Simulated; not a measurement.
# ThGe, PBE0 with spin-orbit coupling: a self-consistent calculation at fixed positions

Program: an electronic-structure code (development build), plane waves with its own PAW datasets. The cell matches entry 1533875 of the Crystallography Open Database, at 1.026 times its volume per atom.

## Input

Lengths are in Å, energies in eV and positions fractional. Keys for the starting density, mixing and convergence are left out.

```yaml
crystal:
  lattice:
    - [0.0, 3.052328, 3.052328]
    - [3.052328, 0.0, 3.052328]
    - [3.052328, 3.052328, 0.0]
  atoms:
    - { symbol: Th, position: [0.5, 0.5, 0.5] }
    - { symbol: Ge, position: [0.0, 0.0, 0.0] }
kpoints:
  mp_grid: { grid: [3, 3, 3], shift: [0, 0, 0] }
magnetization:
  noncollinear: true
  spin_orbit: true
scf:
  occupations: { method: fermi_dirac }
hamiltonian:
  pseudopotentials: { kind: paw_fr }
  xc: pbe0
basis:
  ecutwfc: 420
```

## Result

The hybrid ran on the mesh above. Its free energy and density were then corrected to a 5×5×5 mesh, by adding the change that a PBE run showed between the two meshes.

- Free energy: -17561.4323 eV per cell, -8780.7161 eV per atom (its zero depends on the PAW datasets)
- Valence electrons: 26
- k-points at the start of the run: 4
- Spin: spinor wavefunctions, with every site's spin moment under 0.01 μB

Electrons near each atom are the smooth valence density's integral over a sphere (radii in Å: Th 1.40, Ge 1.40). The spheres may overlap, only waves up to 11 Å⁻¹ are summed, and the values aren't ionic charges.

| Atom | Electrons |
|---|---|
| Th 1 | 8.38 |
| Ge 2 | 13.07 |

Long-wave Fourier components of the smooth valence density, as its integral over the cell times exp(-iG·r), in electrons:

| h k l | d, Å | Re | Im |
|---|---|---|---|
| 0 1 0 | 3.525 | 5.64 | 0.00 |
| 1 0 0 | 3.525 | 5.64 | 0.00 |
| 0 0 1 | 3.525 | 5.64 | 0.00 |
| 1 1 1 | 3.525 | 5.64 | 0.00 |
| 0 1 1 | 3.052 | 13.6 | 0.00 |
| 1 0 1 | 3.052 | 13.6 | 0.00 |
| 1 1 0 | 3.052 | 13.6 | 0.00 |
| 0 1 -1 | 2.158 | 9.18 | 0.00 |
| 1 0 -1 | 2.158 | 9.18 | 0.00 |
| 1 1 2 | 2.158 | 9.18 | 0.00 |
| 1 2 1 | 2.158 | 9.18 | 0.00 |
| 1 -1 0 | 2.158 | 9.18 | 0.00 |
| 2 1 1 | 2.158 | 9.18 | 0.00 |
| 0 1 2 | 1.841 | 6.09 | 0.00 |

A later search on this cell and these settings reached a state 7.9 meV per atom lower, so the state above isn't the ground state.
